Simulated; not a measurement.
# F7K2Au2, a composed functional: a self-consistent calculation at fixed positions

Program: an electronic-structure code (development build), plane waves with its own PAW datasets. The cell is a crystal's, with a point defect. It was generated, and needn't be a real material.

## Input

Lengths are in Å, energies in eV and positions fractional. Keys for the starting density, mixing and convergence are left out.

```yaml
crystal:
  lattice:
    - [-0.198616, 5.969159, 0.048869]
    - [6.149034, -0.198616, -0.00848]
    - [2.983264, 2.83885, -5.847795]
  atoms:
    - { symbol: F, position: [0.789163, 0.277448, 0.766059] }
    - { symbol: F, position: [0.284249, 0.466414, 0.757635] }
    - { symbol: F, position: [0.950927, 0.789282, 0.769555] }
    - { symbol: F, position: [0.714466, 0.538421, 0.242178] }
    - { symbol: F, position: [0.220534, 0.719655, 0.23022] }
    - { symbol: F, position: [0.044093, 0.213344, 0.23361] }
    - { symbol: F, position: [0.538814, 0.061017, 0.229391] }
    - { symbol: K, position: [0.248806, 0.246839, 0.494538] }
    - { symbol: K, position: [0.740924, 0.73433, 0.51878] }
    - { symbol: Au, position: [0.49041, 0.995537, 0.000121] }
    - { symbol: Au, position: [0.9928, 0.500157, 0.997153] }
kpoints:
  mp_grid: { grid: [4, 4, 3], shift: [0.0, 0.0, 0.0] }
magnetization:
  spin_polarized: false
scf:
  occupations: { method: fermi_dirac }
  lower_state_search: "off"
hamiltonian:
  pseudopotentials: { kind: paw }
  xc: { exchange: slater, correlation: lyp }
basis:
  ecutwfc: 420
```

## Result

- Free energy: -33964.4617 eV per cell, -3087.6783 eV per atom (its zero depends on the PAW datasets)
- Energy extrapolated to zero smearing: -33964.3788 eV per cell
- Valence electrons: 105
- k-points at the start of the run: 26
- Spin: not polarised

Electrons near each atom are the smooth valence density's integral over a sphere (radii in Å: F 0.96, K 1.40, Au 1.40). The spheres may overlap, only waves up to 11 Å⁻¹ are summed, and the values aren't ionic charges.

| Atom | Electrons |
|---|---|
| F 1 | 6.62 |
| F 2 | 6.60 |
| F 3 | 6.62 |
| F 4 | 6.59 |
| F 5 | 6.67 |
| F 6 | 6.59 |
| F 7 | 6.63 |
| K 8 | 7.81 |
| K 9 | 7.81 |
| Au 10 | 18.04 |
| Au 11 | 17.87 |

Long-wave Fourier components of the smooth valence density, as its integral over the cell times exp(-iG·r), in electrons:

| h k l | d, Å | Re | Im |
|---|---|---|---|
| 0 0 1 | 5.867 | 22.4 | -5.73 |
| 0 1 1 | 5.444 | 0.54 | -5.78 |
| 0 1 0 | 5.435 | -6.48 | -1.93 |
| 1 0 0 | 5.348 | 5.74 | 1.44 |
| 1 0 1 | 5.279 | -2.24 | 6.86 |
| 1 -1 0 | 4.423 | -23.2 | -1.62 |
| 1 1 1 | 4.143 | -31.4 | 4.09 |
| 1 -1 -1 | 3.555 | -37.0 | -6.91 |
| 1 -1 1 | 3.510 | -40.0 | 5.16 |
| 1 1 0 | 3.400 | -31.1 | 0.47 |
| 1 1 2 | 3.369 | -43.1 | -4.34 |
| 0 1 2 | 3.302 | 6.42 | 0.83 |
| 0 1 -1 | 3.296 | 0.98 | 5.79 |
| 1 0 -1 | 3.294 | 3.53 | -6.06 |

This state isn't known to be the ground state.
